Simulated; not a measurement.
# UTl2Ag2Se4, r2SCAN: a self-consistent calculation at fixed positions

Program: an electronic-structure code (development build), plane waves with its own PAW datasets. The cell matches entry 4325666 of the Crystallography Open Database, at 1.009 times its volume per atom.

## Input

Lengths are in Å, energies in eV and positions fractional. Keys for the starting density, mixing and convergence are left out.

```yaml
crystal:
  lattice:
    - [7.2678651, 2.12144689, 0.0]
    - [7.2678651, -2.12144689, 0.0]
    - [5.75880477, 0.0, -7.55950449]
  atoms:
    - { symbol: U, position: [0.0, 0.0, 0.0], spin: -4.0 }
    - { symbol: Tl, position: [0.37149, 0.37149, 0.70928] }
    - { symbol: Tl, position: [0.62851, 0.62851, 0.29072] }
    - { symbol: Ag, position: [0.31027, 0.31027, 0.36895] }
    - { symbol: Ag, position: [0.68973, 0.68973, 0.63105] }
    - { symbol: Se, position: [0.07178, 0.07178, 0.6453] }
    - { symbol: Se, position: [0.92822, 0.92822, 0.3547] }
    - { symbol: Se, position: [0.65566, 0.65566, 0.9379] }
    - { symbol: Se, position: [0.34434, 0.34434, 0.0621] }
kpoints:
  mp_grid: { grid: [5, 5, 3], shift: [0.5, 0.5, 0.0] }
magnetization:
  spin_polarized: true
scf:
  occupations: { method: cold, width: 0.2406 }
  lower_state_search: "off"
hamiltonian:
  pseudopotentials: { kind: paw }
  xc: r2scan
basis:
  ecutwfc: 500
```

## Result

- Free energy: -74143.8133 eV per cell, -8238.2015 eV per atom (its zero depends on the PAW datasets)
- Valence electrons: 142
- Spin: collinear
- Total spin moment of the cell: about -2.0 μB

Electrons near each atom are the smooth valence density's integral over a sphere (radii in Å: U 1.40, Tl 1.40, Ag 1.40, Se 1.40). The spheres may overlap, only waves up to 11 Å⁻¹ are summed, and the values aren't ionic charges. The spin moments are the program's own, from other spheres that don't overlap.

| Atom | Electrons | Spin moment, μB |
|---|---|---|
| U 1 | 10.81 | -2.07 |
| Tl 2 | 11.17 | 0.01 |
| Tl 3 | 11.17 | 0.01 |
| Ag 4 | 18.08 | 0.01 |
| Ag 5 | 18.08 | 0.01 |
| Se 6 | 15.09 | 0.05 |
| Se 7 | 15.09 | 0.05 |
| Se 8 | 15.13 | 0.06 |
| Se 9 | 15.13 | 0.06 |

Long-wave Fourier components of the smooth valence density, as the integral over the cell of the density times exp(-iG·r), in electrons:

| h k l | d, Å | Re | Im |
|---|---|---|---|
| 0 0 1 | 7.559 | -8.72 | 0.00 |
| 1 1 1 | 7.127 | 32.1 | 0.00 |
| 1 1 0 | 5.781 | -7.87 | 0.00 |
| 1 1 2 | 4.743 | -14.9 | 0.00 |
| 0 1 0 | 3.983 | -6.67 | 0.00 |
| 1 0 0 | 3.983 | -6.67 | 0.00 |
| 0 1 1 | 3.873 | -16.0 | 0.00 |
| 1 0 1 | 3.873 | -16.0 | 0.00 |
| 0 0 2 | 3.780 | 1.89 | 0.00 |
| 1 1 -1 | 3.648 | -18.5 | 0.00 |
| 2 2 2 | 3.564 | 2.79 | 0.00 |
| 2 2 1 | 3.498 | -9.64 | 0.00 |
| 0 1 -1 | 3.255 | -1.92 | 0.00 |
| 1 0 -1 | 3.255 | -1.92 | 0.00 |

A later search on this cell and these settings reached a state 2.4 meV per atom lower, so the state above isn't the ground state. An open f shell has many self-consistent states, and a run often ends in a higher one.
